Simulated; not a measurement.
# Rh3Pb3, revPBE: a self-consistent calculation at fixed positions

Program: an electronic-structure code (development build), plane waves with its own PAW datasets. The cell matches entry 1537877 of the Crystallography Open Database, at 1.025 times its volume per atom.

## Input

Lengths are in Å, energies in eV and positions fractional. Keys for the starting density, mixing and convergence are left out.

```yaml
crystal:
  lattice:
    - [5.7251163, 0.0, 0.0]
    - [-2.86255815, 4.95809389, 0.0]
    - [0.0, 0.0, 4.46474374]
  atoms:
    - { symbol: Rh, position: [0.5, 0.0, 0.0] }
    - { symbol: Rh, position: [0.5, 0.5, 0.0] }
    - { symbol: Rh, position: [0.0, 0.5, 0.0] }
    - { symbol: Pb, position: [0.3333, 0.6667, 0.5] }
    - { symbol: Pb, position: [0.6666, 0.3333, 0.5] }
    - { symbol: Pb, position: [0.0, 0.0, 0.0] }
kpoints:
  mp_grid: { grid: [4, 4, 4], shift: [0.0, 0.0, 0.0] }
magnetization:
  spin_polarized: false
scf:
  occupations: { method: tetrahedron }
hamiltonian:
  pseudopotentials: { kind: paw }
  xc: revpbe
basis:
  ecutwfc: 420
```

## Result

- Free energy: -54976.7684 eV per cell, -9162.7947 eV per atom (its zero depends on the PAW datasets)
- Valence electrons: 93
- k-points at the start of the run: 21
- Spin: not polarised

Electrons near each atom are the smooth valence density's integral over a sphere (radii in Å: Rh 1.40, Pb 1.40). The spheres may overlap, only waves up to 11 Å⁻¹ are summed, and the values aren't ionic charges.

| Atom | Electrons |
|---|---|
| Rh 1 | 16.31 |
| Rh 2 | 16.31 |
| Rh 3 | 16.31 |
| Pb 4 | 12.17 |
| Pb 5 | 12.17 |
| Pb 6 | 12.03 |

Long-wave Fourier components of the smooth valence density, as its integral over the cell times exp(-iG·r), in electrons:

| h k l | d, Å | Re | Im |
|---|---|---|---|
| 1 0 0 | 4.958 | -14.3 | 0.00 |
| 1 -1 0 | 4.958 | -14.3 | 0.00 |
| 0 1 0 | 4.958 | -14.3 | 0.00 |
| 0 0 1 | 4.465 | 31.0 | 0.00 |
| 1 0 1 | 3.318 | 4.93 | 0.00 |
| 1 0 -1 | 3.318 | 4.93 | 0.00 |
| 1 -1 1 | 3.318 | 4.93 | 0.00 |
| 1 -1 -1 | 3.318 | 4.93 | 0.00 |
| 0 1 1 | 3.318 | 4.93 | 0.00 |
| 0 1 -1 | 3.318 | 4.93 | 0.00 |
| 2 -1 0 | 2.863 | 10.9 | 0.01 |
| 1 1 0 | 2.863 | 10.9 | 0.00 |
| 1 -2 0 | 2.863 | 10.9 | 0.00 |
| 2 0 0 | 2.479 | 26.6 | 0.00 |

This state isn't known to be the ground state.
